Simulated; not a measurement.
# O6Cu3LuBa2, a composed functional: a self-consistent calculation at fixed positions

Program: an electronic-structure code (development build), plane waves with its own PAW datasets. The cell is a slab in vacuum. It was generated, and needn't be a real material.

## Input

Lengths are in Å, energies in eV and positions fractional. Keys for the starting density, mixing and convergence are left out.

```yaml
crystal:
  lattice:
    - [3.624592, 0.0, 0.0]
    - [-0.175766, -11.07817, 0.0]
    - [0.0, 0.0, 19.5686596]
  atoms:
    - { symbol: O, position: [0.993625, 0.149346, 0.44048428] }
    - { symbol: O, position: [0.044625, 0.852064, 0.4464058] }
    - { symbol: Cu, position: [0.060398, 0.366355, 0.45209973] }
    - { symbol: Cu, position: [0.007001, 0.638256, 0.44169199] }
    - { symbol: Lu, position: [0.50786, 0.493552, 0.55468089] }
    - { symbol: Ba, position: [0.513078, 0.161296, 0.5365501] }
    - { symbol: Ba, position: [0.521479, 0.827164, 0.56563198] }
    - { symbol: Cu, position: [0.987764, 0.006951, 0.44441353] }
    - { symbol: O, position: [0.004134, 0.367881, 0.54253813] }
    - { symbol: O, position: [0.4845, 0.371379, 0.43436802] }
    - { symbol: O, position: [0.99802, 0.602642, 0.54702435] }
    - { symbol: O, position: [0.528508, 0.612731, 0.44341179] }
kpoints:
  mp_grid: { grid: [5, 2, 1], shift: [0.0, 0.0, 0.0] }
magnetization:
  spin_polarized: false
scf:
  occupations: { method: fermi_dirac, width: 0.0235 }
  lower_state_search: "off"
hamiltonian:
  pseudopotentials: { kind: paw }
  xc: { exchange: { slater: 0.89, rpbe: 0.11 }, correlation: vwn5 }
efield:
  axis: 3
  dipole_correction: true
  amplitude: 0.206
basis:
  ecutwfc: 420
```

## Result

- Free energy: -49190.1898 eV per cell, -4099.1825 eV per atom (its zero depends on the PAW datasets)
- Energy extrapolated to zero smearing: -49190.1761 eV per cell
- Valence electrons: 138
- k-points at the start of the run: 6
- Spin: not polarised

Electrons near each atom are the smooth valence density's integral over a sphere (radii in Å: O 0.95, Cu 1.40, Lu 1.40, Ba 1.40). The spheres may overlap, only waves up to 11 Å⁻¹ are summed, and the values aren't ionic charges.

| Atom | Electrons |
|---|---|
| O 1 | 5.75 |
| O 2 | 5.53 |
| Cu 3 | 20.04 |
| Cu 4 | 19.03 |
| Lu 5 | 23.01 |
| Ba 6 | 7.42 |
| Ba 7 | 7.33 |
| Cu 8 | 20.17 |
| O 9 | 5.68 |
| O 10 | 5.71 |
| O 11 | 5.63 |
| O 12 | 5.59 |

Long-wave Fourier components of the smooth valence density, as its integral over the cell times exp(-iG·r), in electrons:

| h k l | d, Å | Re | Im |
|---|---|---|---|
| 0 0 1 | 19.569 | -129 | -9.99 |
| 0 1 0 | 11.078 | -31.1 | -2.41 |
| 0 0 2 | 9.784 | 103 | 19.0 |
| 0 1 1 | 9.640 | 28.5 | -2.55 |
| 0 1 -1 | 9.640 | 30.1 | 8.26 |
| 0 1 2 | 7.333 | -23.1 | 6.34 |
| 0 1 -2 | 7.333 | -25.3 | -14.3 |
| 0 0 3 | 6.523 | -65.8 | -25.6 |
| 0 1 3 | 5.621 | 15.6 | -8.90 |
| 0 1 -3 | 5.621 | 17.2 | 19.3 |
| 0 2 0 | 5.539 | 25.6 | 0.05 |
| 0 2 1 | 5.330 | -26.7 | 2.03 |
| 0 2 -1 | 5.330 | -21.3 | -2.21 |
| 0 0 4 | 4.892 | 25.2 | 28.7 |

This state isn't known to be the ground state.
